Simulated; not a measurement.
# PrPb3, r2SCAN: a self-consistent calculation at fixed positions

Program: an electronic-structure code (development build), plane waves with its own PAW datasets. The cell matches entry 1539056 of the Crystallography Open Database, at 1.049 times its volume per atom.

## Input

Lengths are in Å, energies in eV and positions fractional. Keys for the starting density, mixing and convergence are left out.

```yaml
crystal:
  lattice:
    - [4.94550204, 0.0, 0.0]
    - [0.0, 4.94550204, 0.0]
    - [0.0, 0.0, 4.94550204]
  atoms:
    - { symbol: Pr, position: [0.0, 0.0, 0.0] }
    - { symbol: Pb, position: [0.0, 0.5, 0.5] }
    - { symbol: Pb, position: [0.5, 0.0, 0.5] }
    - { symbol: Pb, position: [0.5, 0.5, 0.0] }
kpoints:
  mp_grid: { grid: [4, 4, 4], shift: [0.5, 0.5, 0.5] }
magnetization:
  spin_polarized: false
scf:
  occupations: { method: fermi_dirac, width: 0.04 }
  lower_state_search: standard
hamiltonian:
  pseudopotentials: { kind: paw }
  xc: r2scan
basis:
  ecutwfc: 500
```

## Result

- Free energy: -42711.8438 eV per cell, -10677.9610 eV per atom (its zero depends on the PAW datasets)
- Energy extrapolated to zero smearing: -42711.8185 eV per cell
- Valence electrons: 55
- k-points at the start of the run: 4
- Spin: not polarised

Electrons near each atom are the smooth valence density's integral over a sphere (radii in Å: Pr 1.40, Pb 1.40). The spheres may overlap, only waves up to 11 Å⁻¹ are summed, and the values aren't ionic charges.

| Atom | Electrons |
|---|---|
| Pr 1 | 10.36 |
| Pb 2 | 12.04 |
| Pb 3 | 12.04 |
| Pb 4 | 12.04 |

Long-wave Fourier components of the smooth valence density, as its integral over the cell times exp(-iG·r), in electrons:

| h k l | d, Å | Re | Im |
|---|---|---|---|
| 0 0 1 | 4.946 | -1.70 | 0.00 |
| 0 1 0 | 4.946 | -1.70 | 0.00 |
| 1 0 0 | 4.946 | -1.70 | 0.00 |
| 0 1 1 | 3.497 | -1.99 | 0.00 |
| 0 1 -1 | 3.497 | -1.99 | 0.00 |
| 1 0 1 | 3.497 | -1.99 | 0.00 |
| 1 0 -1 | 3.497 | -1.99 | 0.00 |
| 1 1 0 | 3.497 | -1.99 | 0.00 |
| 1 -1 0 | 3.497 | -1.99 | 0.00 |
| 1 1 1 | 2.855 | 26.4 | 0.00 |
| 1 1 -1 | 2.855 | 26.4 | 0.00 |
| 1 -1 1 | 2.855 | 26.4 | 0.00 |
| 1 -1 -1 | 2.855 | 26.4 | 0.00 |
| 0 0 2 | 2.473 | 21.8 | 0.00 |

This state isn't known to be the ground state.
